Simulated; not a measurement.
# TbPd2O4Cl, a composed functional: a self-consistent calculation at fixed positions

Program: an electronic-structure code (development build), plane waves with its own PAW datasets. The cell is disordered. It was generated, and needn't be a real material.

## Input

Lengths are in Å, energies in eV and positions fractional. Keys for the starting density, mixing and convergence are left out.

```yaml
crystal:
  lattice:
    - [4.07241, 1.662589, -0.334843]
    - [0.280282, 5.330781, 0.983496]
    - [-0.017269, -0.621658, 4.878867]
  atoms:
    - { symbol: Tb, position: [0.579099, 0.569431, 0.441719] }
    - { symbol: Pd, position: [0.273747, 0.008087, 0.990613] }
    - { symbol: Pd, position: [0.639622, 0.265408, 0.962865] }
    - { symbol: O, position: [0.457181, 0.034772, 0.600068] }
    - { symbol: O, position: [0.056796, 0.784111, 0.740685] }
    - { symbol: O, position: [0.007427, 0.626967, 0.160899] }
    - { symbol: O, position: [0.16452, 0.449983, 0.683586] }
    - { symbol: Cl, position: [0.974901, 0.023677, 0.399101] }
kpoints:
  mp_grid: { grid: [5, 4, 4], shift: [0.5, 0.5, 0.0] }
magnetization:
  spin_polarized: false
scf:
  occupations: { method: fermi_dirac, width: 0.0201 }
  lower_state_search: "off"
hamiltonian:
  pseudopotentials: { kind: paw }
  xc:
    exchange: { pbe: { weight: 1.0, kappa: 0.5, mu: 0.1527 } }
    correlation: lda
basis:
  ecutwfc: 420
```

## Result

- Free energy: -27208.4127 eV per cell, -3401.0516 eV per atom (its zero depends on the PAW datasets)
- Energy extrapolated to zero smearing: -27208.4048 eV per cell
- Valence electrons: 86
- k-points at the start of the run: 40
- Spin: not polarised

Electrons near each atom are the smooth valence density's integral over a sphere (radii in Å: Tb 1.40, Pd 1.40, O 0.95, Cl 1.28). The spheres may overlap, only waves up to 11 Å⁻¹ are summed, and the values aren't ionic charges.

| Atom | Electrons |
|---|---|
| Tb 1 | 16.80 |
| Pd 2 | 17.26 |
| Pd 3 | 17.33 |
| O 4 | 5.45 |
| O 5 | 5.44 |
| O 6 | 5.39 |
| O 7 | 5.45 |
| Cl 8 | 6.35 |

Long-wave Fourier components of the smooth valence density, as its integral over the cell times exp(-iG·r), in electrons:

| h k l | d, Å | Re | Im |
|---|---|---|---|
| 0 1 0 | 4.931 | 2.51 | -3.89 |
| 0 0 1 | 4.845 | 7.29 | 4.43 |
| 1 1 0 | 4.018 | 12.0 | -5.86 |
| 1 0 0 | 3.982 | -11.1 | -3.26 |
| 0 1 1 | 3.678 | 20.9 | -10.3 |
| 1 0 -1 | 3.356 | -4.23 | -5.90 |
| 0 1 -1 | 3.270 | 10.2 | -18.8 |
| 1 1 -1 | 3.203 | 8.78 | 7.83 |
| 1 1 1 | 2.994 | -6.34 | 1.08 |
| 1 0 1 | 2.857 | 8.62 | -5.88 |
| 1 2 0 | 2.644 | -0.27 | -11.5 |
| 1 -1 0 | 2.613 | -3.22 | -21.8 |
| 1 -1 -1 | 2.482 | -18.6 | -10.3 |
| 0 2 0 | 2.466 | 11.7 | -8.85 |

This state isn't known to be the ground state.
